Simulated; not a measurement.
# Ti6C4Ir2, PBE: a self-consistent calculation at fixed positions

Program: an electronic-structure code (development build), plane waves with its own PAW datasets. The cell is a known structure type with other elements put in, then strained and with its atoms displaced. It was generated, and needn't be a real material.

## Input

Lengths are in Å, energies in eV and positions fractional. Keys for the starting density, mixing and convergence are left out.

```yaml
crystal:
  lattice:
    - [1.553218, 2.725967, 0.002277]
    - [-1.54628, 2.721962, -0.029028]
    - [0.190866, -0.094169, 19.212904]
  atoms:
    - { symbol: Ti, position: [0.970531, 0.06307, 0.995425] }
    - { symbol: Ti, position: [0.006954, 0.97351, 0.500473] }
    - { symbol: C, position: [0.311616, 0.351947, 0.566523] }
    - { symbol: C, position: [0.684045, 0.652093, 0.073932] }
    - { symbol: C, position: [0.343436, 0.303852, 0.926451] }
    - { symbol: C, position: [0.629424, 0.673383, 0.429113] }
    - { symbol: Ti, position: [0.351239, 0.357504, 0.13065] }
    - { symbol: Ti, position: [0.636396, 0.674644, 0.625239] }
    - { symbol: Ti, position: [0.309486, 0.365432, 0.36978] }
    - { symbol: Ti, position: [0.638772, 0.640186, 0.87104] }
    - { symbol: Ir, position: [0.018731, 0.969197, 0.257827] }
    - { symbol: Ir, position: [0.976824, 0.996812, 0.750385] }
kpoints:
  mp_grid: { grid: [7, 7, 1], shift: [0.5, 0.0, 0.5] }
magnetization:
  spin_polarized: false
scf:
  occupations: { method: fermi_dirac, width: 0.1491 }
  lower_state_search: "off"
hamiltonian:
  pseudopotentials: { kind: paw }
  xc: pbe
total_charge: 1
basis:
  ecutwfc: 420
```

## Result

- Free energy: -39894.2261 eV per cell, -3324.5188 eV per atom (its zero depends on the PAW datasets)
- Energy extrapolated to zero smearing: -39893.9768 eV per cell
- Valence electrons: 121
- k-points at the start of the run: 25
- Spin: not polarised

Electrons near each atom are the smooth valence density's integral over a sphere (radii in Å: Ti 1.40, C 1.06, Ir 1.40). The spheres may overlap, only waves up to 11 Å⁻¹ are summed, and the values aren't ionic charges.

| Atom | Electrons |
|---|---|
| Ti 1 | 11.10 |
| Ti 2 | 11.23 |
| C 3 | 3.90 |
| C 4 | 3.82 |
| C 5 | 3.92 |
| C 6 | 3.84 |
| Ti 7 | 11.07 |
| Ti 8 | 11.06 |
| Ti 9 | 11.14 |
| Ti 10 | 11.18 |
| Ir 11 | 15.58 |
| Ir 12 | 15.52 |

Long-wave Fourier components of the smooth valence density, as its integral over the cell times exp(-iG·r), in electrons:

| h k l | d, Å | Re | Im |
|---|---|---|---|
| 0 0 1 | 19.209 | -1.12 | -0.05 |
| 0 0 2 | 9.605 | -2.06 | 2.37 |
| 0 0 3 | 6.403 | 0.84 | 1.74 |
| 0 0 4 | 4.802 | 5.17 | -2.68 |
| 0 0 5 | 3.842 | -2.82 | 3.13 |
| 0 0 6 | 3.201 | -10.6 | 4.14 |
| 0 0 7 | 2.744 | 3.49 | -0.14 |
| 1 1 0 | 2.724 | 18.2 | 0.91 |
| 1 1 -1 | 2.701 | -13.3 | -2.73 |
| 1 0 0 | 2.697 | 11.4 | -0.52 |
| 1 1 1 | 2.693 | 14.9 | -1.33 |
| 0 1 0 | 2.691 | 10.1 | 1.19 |
| 1 0 1 | 2.675 | -15.9 | 1.52 |
| 0 1 -1 | 2.673 | 9.26 | -6.46 |

This state isn't known to be the ground state.
